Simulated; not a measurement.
# O2NaTl, PBE: a self-consistent calculation at fixed positions

Program: an electronic-structure code (development build), plane waves with its own PAW datasets. The cell is strained, with displaced atoms. It was generated, and needn't be a real material.

## Input

Lengths are in Å, energies in eV and positions fractional. Keys for the starting density, mixing and convergence are left out.

```yaml
crystal:
  lattice:
    - [1.661493, 2.853474, -0.009257]
    - [-1.663448, 2.854602, -0.009818]
    - [0.001574, -1.920773, 5.448053]
  atoms:
    - { symbol: O, position: [0.290031, 0.210092, 0.762072] }
    - { symbol: O, position: [0.739786, 0.723149, 0.235114] }
    - { symbol: Na, position: [0.465359, 0.477649, 0.510915] }
    - { symbol: Tl, position: [0.929346, 0.066563, 0.994887] }
kpoints:
  mp_grid: { grid: [6, 6, 4], shift: [0.0, 0.0, 0.0] }
magnetization:
  spin_polarized: false
scf:
  occupations: { method: cold, width: 0.1106 }
  lower_state_search: "off"
hamiltonian:
  pseudopotentials: { kind: paw }
  xc: pbe
basis:
  ecutwfc: 420
```

## Result

- Free energy: -14064.1510 eV per cell, -3516.0378 eV per atom (its zero depends on the PAW datasets)
- Energy extrapolated to zero smearing: -14064.1510 eV per cell
- Valence electrons: 34
- k-points at the start of the run: 76
- Spin: not polarised

Electrons near each atom are the smooth valence density's integral over a sphere (radii in Å: O 0.95, Na 1.40, Tl 1.40). The spheres may overlap, only waves up to 11 Å⁻¹ are summed, and the values aren't ionic charges.

| Atom | Electrons |
|---|---|
| O 1 | 5.64 |
| O 2 | 5.60 |
| Na 3 | 8.50 |
| Tl 4 | 11.46 |

Long-wave Fourier components of the smooth valence density, as the integral over the cell of the density times exp(-iG·r), in electrons:

| h k l | d, Å | Re | Im |
|---|---|---|---|
| 0 0 1 | 5.442 | 3.32 | 0.88 |
| 0 1 0 | 2.829 | -0.17 | -3.42 |
| 1 0 0 | 2.827 | -1.86 | 1.44 |
| 1 1 -1 | 2.814 | 0.80 | -2.68 |
| 0 0 2 | 2.721 | 4.24 | -0.62 |
| 0 1 -1 | 2.714 | 3.66 | -3.00 |
| 1 0 -1 | 2.712 | 3.46 | 5.12 |
| 1 1 0 | 2.688 | 3.84 | 1.44 |
| 1 1 -2 | 2.346 | 17.6 | 3.32 |
| 0 1 1 | 2.346 | 17.8 | 0.09 |
| 1 0 1 | 2.345 | 17.5 | 2.61 |
| 0 1 -2 | 2.161 | -2.79 | -3.86 |
| 1 0 -2 | 2.160 | -1.18 | -0.30 |
| 1 1 1 | 2.142 | -2.25 | -1.52 |

This state isn't known to be the ground state.
